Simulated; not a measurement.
# Li4Mn4O12, PBE +U: a self-consistent calculation at fixed positions

Program: an electronic-structure code (development build), plane waves with its own PAW datasets. The cell is a known structure type with other elements put in, at an estimated volume. It was generated, and needn't be a real material.

## Input

Lengths are in Å, energies in eV and positions fractional. Keys for the starting density, mixing and convergence are left out.

```yaml
crystal:
  lattice:
    - [2.59740332, 4.49884173, 0.0]
    - [-5.19480665, 5.99845531, 4.55265447]
    - [2.59740332, 1.49961358, 4.55265447]
  atoms:
    - { symbol: Li, position: [0.0725, 0.6425, 0.2125], spin: 0.0 }
    - { symbol: Li, position: [0.5725, 0.1425, 0.7125], spin: 0.0 }
    - { symbol: Li, position: [0.3225, 0.8925, 0.4625], spin: 0.0 }
    - { symbol: Li, position: [0.8225, 0.3925, 0.9625], spin: 0.0 }
    - { symbol: Mn, position: [0.4865, 0.5045, 0.5225], spin: 4.5 }
    - { symbol: Mn, position: [0.9865, 0.0045, 0.0225], spin: -4.5 }
    - { symbol: Mn, position: [0.2365, 0.2545, 0.2725], spin: 4.5 }
    - { symbol: Mn, position: [0.7365, 0.7545, 0.7725], spin: -4.5 }
    - { symbol: O, position: [0.0682, 0.1784, 0.0715], spin: 0.0 }
    - { symbol: O, position: [0.5682, 0.6784, 0.5715], spin: 0.0 }
    - { symbol: O, position: [0.07335, 0.56985, 0.68005], spin: 0.0 }
    - { symbol: O, position: [0.57335, 0.06985, 0.18005], spin: 0.0 }
    - { symbol: O, position: [0.4836, 0.3767, 0.8732], spin: 0.0 }
    - { symbol: O, position: [0.9836, 0.8767, 0.3732], spin: 0.0 }
    - { symbol: O, position: [0.4319, 0.9284, 0.8215], spin: 0.0 }
    - { symbol: O, position: [0.9319, 0.4284, 0.3215], spin: 0.0 }
    - { symbol: O, position: [0.42675, 0.31985, 0.43005], spin: 0.0 }
    - { symbol: O, position: [0.92675, 0.81985, 0.93005], spin: 0.0 }
    - { symbol: O, position: [0.0165, 0.1267, 0.6232], spin: 0.0 }
    - { symbol: O, position: [0.5165, 0.6267, 0.1232], spin: 0.0 }
kpoints:
  mp_grid: { grid: [4, 2, 4], shift: [0.0, 0.5, 0.0] }
magnetization:
  spin_polarized: true
scf:
  occupations: { method: fermi_dirac, width: 0.0498 }
hamiltonian:
  pseudopotentials: { kind: paw }
  xc: pbe
  hubbard:
    projectors: all-electron-ortho-atomic
    sites: [{ species: Mn, l: d, u_eff: 2.39 }]
total_charge: -1
basis:
  ecutwfc: 420
```

## Result

- Free energy: -23209.9499 eV per cell, -1160.4975 eV per atom (its zero depends on the PAW datasets)
- Energy extrapolated to zero smearing: -23209.8963 eV per cell
- Valence electrons: 145
- k-points at the start of the run: 16
- Spin: collinear
- Total spin moment of the cell: about -9.0 μB

Electrons near each atom are the smooth valence density's integral over a sphere (radii in Å: Li 1.40, Mn 1.40, O 0.95). The spheres may overlap, only waves up to 11 Å⁻¹ are summed, and the values aren't ionic charges. The spin moments are the program's own, from other spheres that don't overlap.

| Atom | Electrons | Spin moment, μB |
|---|---|---|
| Li 1 | 2.97 | 0.00 |
| Li 2 | 2.97 | 0.00 |
| Li 3 | 2.97 | 0.00 |
| Li 4 | 2.97 | 0.00 |
| Mn 5 | 15.24 | -2.65 |
| Mn 6 | 15.24 | -2.65 |
| Mn 7 | 15.24 | -2.65 |
| Mn 8 | 15.24 | -2.65 |
| O 9 | 5.59 | 0.25 |
| O 10 | 5.59 | 0.25 |
| O 11 | 5.59 | 0.25 |
| O 12 | 5.59 | 0.25 |
| O 13 | 5.59 | 0.25 |
| O 14 | 5.59 | 0.25 |
| O 15 | 5.59 | 0.25 |
| O 16 | 5.59 | 0.25 |
| O 17 | 5.59 | 0.25 |
| O 18 | 5.59 | 0.25 |
| O 19 | 5.59 | 0.25 |
| O 20 | 5.59 | 0.25 |

Long-wave Fourier components of the smooth valence density, as its integral over the cell times exp(-iG·r), in electrons:

| h k l | d, Å | Re | Im |
|---|---|---|---|
| 1 2 1 | 3.757 | 48.7 | -2.41 |
| 0 1 -1 | 3.757 | 48.7 | 2.41 |
| 1 -1 0 | 3.757 | 48.7 | 2.41 |
| 1 0 -1 | 2.720 | 32.5 | 14.7 |
| 0 3 1 | 2.720 | 32.5 | -14.7 |
| 1 1 2 | 2.720 | 32.5 | -14.7 |
| 1 3 0 | 2.597 | 22.2 | 0.00 |
| 2 1 1 | 2.597 | 22.2 | 0.00 |
| 1 -2 1 | 2.597 | 22.2 | 0.00 |
| 0 2 2 | 2.276 | -12.2 | -5.09 |
| 1 2 -1 | 2.256 | -31.1 | 0.04 |
| 2 0 0 | 2.256 | 31.1 | -0.04 |
| 1 4 1 | 2.256 | 31.1 | 0.04 |
| 2 2 2 | 2.256 | -31.1 | -0.04 |

This state isn't known to be the ground state.
